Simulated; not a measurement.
# Ni4Tl4La2, r2SCAN: a self-consistent calculation at fixed positions

Program: an electronic-structure code (development build), plane waves with its own PAW datasets. The cell is a known structure type with other elements put in, at an estimated volume. It was generated, and needn't be a real material.

## Input

Lengths are in Å, energies in eV and positions fractional. Keys for the starting density, mixing and convergence are left out.

```yaml
crystal:
  lattice:
    - [0.0, 4.357977, 0.0]
    - [4.453268, 0.0, 0.0]
    - [2.226634, 2.178989, -11.059055]
  atoms:
    - { symbol: Ni, position: [0.606, 0.356, 0.288] }
    - { symbol: Ni, position: [0.394, 0.644, 0.712] }
    - { symbol: Tl, position: [0.9629, 0.7129, 0.5742] }
    - { symbol: Tl, position: [0.0371, 0.2871, 0.4258] }
    - { symbol: Tl, position: [0.4619, 0.2119, 0.5762] }
    - { symbol: Tl, position: [0.5381, 0.7881, 0.4238] }
    - { symbol: La, position: [0.165, 0.915, 0.17] }
    - { symbol: La, position: [0.835, 0.085, 0.83] }
    - { symbol: Ni, position: [0.716, 0.466, 0.068] }
    - { symbol: Ni, position: [0.284, 0.534, 0.932] }
kpoints:
  mp_grid: { grid: [4, 4, 2], shift: [0.0, 0.5, 0.5] }
magnetization:
  spin_polarized: false
scf:
  occupations: { method: fermi_dirac }
  lower_state_search: "off"
hamiltonian:
  pseudopotentials: { kind: paw }
  xc: r2scan
basis:
  ecutwfc: 500
```

## Result

- Free energy: -81741.0372 eV per cell, -8174.1037 eV per atom (its zero depends on the PAW datasets)
- Energy extrapolated to zero smearing: -81740.9116 eV per cell
- Valence electrons: 146
- k-points at the start of the run: 16
- Spin: not polarised

Electrons near each atom are the smooth valence density's integral over a sphere (radii in Å: Ni 1.38, Tl 1.40, La 1.40). The spheres may overlap, only waves up to 11 Å⁻¹ are summed, and the values aren't ionic charges.

| Atom | Electrons |
|---|---|
| Ni 1 | 17.62 |
| Ni 2 | 17.62 |
| Tl 3 | 11.70 |
| Tl 4 | 11.70 |
| Tl 5 | 11.67 |
| Tl 6 | 11.67 |
| La 7 | 8.07 |
| La 8 | 8.07 |
| Ni 9 | 17.36 |
| Ni 10 | 17.36 |

Long-wave Fourier components of the smooth valence density, as its integral over the cell times exp(-iG·r), in electrons:

| h k l | d, Å | Re | Im |
|---|---|---|---|
| 0 0 1 | 11.059 | -10.4 | 0.00 |
| 0 0 2 | 5.529 | 8.61 | 0.00 |
| 0 1 0 | 4.366 | -39.0 | 0.00 |
| 0 1 1 | 4.366 | -39.0 | 0.00 |
| 1 0 0 | 4.276 | -24.7 | 0.00 |
| 1 0 1 | 4.276 | 24.7 | 0.00 |
| 0 1 2 | 3.812 | 2.73 | 0.00 |
| 0 1 -1 | 3.812 | 2.74 | 0.00 |
| 1 0 2 | 3.752 | 19.7 | 0.00 |
| 1 0 -1 | 3.752 | -19.7 | 0.00 |
| 0 0 3 | 3.686 | 12.2 | 0.00 |
| 0 1 3 | 3.138 | -15.5 | 0.00 |
| 0 1 -2 | 3.138 | -15.5 | 0.00 |
| 1 0 3 | 3.104 | -7.24 | 0.00 |

This state isn't known to be the ground state.
